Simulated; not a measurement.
# Au3In3Sm3, RPBE: a self-consistent calculation at fixed positions

Program: an electronic-structure code (development build), plane waves with its own PAW datasets. The cell matches entry 1510196 of the Crystallography Open Database, at 0.976 times its volume per atom.

## Input

Lengths are in Å, energies in eV and positions fractional. Keys for the starting density, mixing and convergence are left out.

```yaml
crystal:
  lattice:
    - [7.65389087, 0.0, 0.0]
    - [-3.82694543, 6.62846193, 0.0]
    - [0.0, 0.0, 4.0104563]
  atoms:
    - { symbol: Au, position: [0.3333, 0.6667, 0.0] }
    - { symbol: Au, position: [0.6667, 0.3333, 0.0] }
    - { symbol: In, position: [0.245, 0.0, 0.0] }
    - { symbol: In, position: [0.755, 0.755, 0.0] }
    - { symbol: In, position: [0.0, 0.245, 0.0] }
    - { symbol: Sm, position: [0.585, 0.0, 0.5] }
    - { symbol: Sm, position: [0.415, 0.415, 0.5] }
    - { symbol: Sm, position: [0.0, 0.585, 0.5] }
    - { symbol: Au, position: [0.0, 0.0, 0.5] }
kpoints:
  mp_grid: { grid: [3, 3, 5], shift: [0.0, 0.0, 0.0] }
magnetization:
  spin_polarized: false
scf:
  occupations: { method: fermi_dirac }
  lower_state_search: "off"
hamiltonian:
  pseudopotentials: { kind: paw }
  xc: rpbe
basis:
  ecutwfc: 420
```

## Result

- Free energy: -81066.5905 eV per cell, -9007.3989 eV per atom (its zero depends on the PAW datasets)
- Energy extrapolated to zero smearing: -81065.4265 eV per cell
- Valence electrons: 144
- k-points at the start of the run: 12
- Spin: not polarised

Electrons near each atom are the smooth valence density's integral over a sphere (radii in Å: Au 1.40, In 1.40, Sm 1.40). The spheres may overlap, only waves up to 11 Å⁻¹ are summed, and the values aren't ionic charges.

| Atom | Electrons |
|---|---|
| Au 1 | 17.96 |
| Au 2 | 17.96 |
| In 3 | 11.59 |
| In 4 | 11.59 |
| In 5 | 11.59 |
| Sm 6 | 13.73 |
| Sm 7 | 13.73 |
| Sm 8 | 13.73 |
| Au 9 | 18.07 |

Long-wave Fourier components of the smooth valence density, as its integral over the cell times exp(-iG·r), in electrons:

| h k l | d, Å | Re | Im |
|---|---|---|---|
| 1 -1 0 | 6.628 | 2.19 | 0.00 |
| 1 0 0 | 6.628 | 2.20 | 0.00 |
| 0 1 0 | 6.628 | 2.20 | 0.00 |
| 0 0 1 | 4.011 | 9.59 | 0.00 |
| 2 -1 0 | 3.827 | 20.3 | -2.50 |
| 1 -2 0 | 3.827 | 20.3 | 2.50 |
| 1 1 0 | 3.827 | 20.3 | 2.50 |
| 1 -1 1 | 3.431 | -10.1 | 0.00 |
| 1 -1 -1 | 3.431 | -10.1 | 0.00 |
| 0 1 1 | 3.431 | -10.1 | 0.00 |
| 0 1 -1 | 3.431 | -10.1 | 0.00 |
| 1 0 1 | 3.431 | -10.1 | 0.00 |
| 1 0 -1 | 3.431 | -10.1 | 0.00 |
| 2 -2 0 | 3.314 | 10.4 | 0.00 |

This state isn't known to be the ground state.
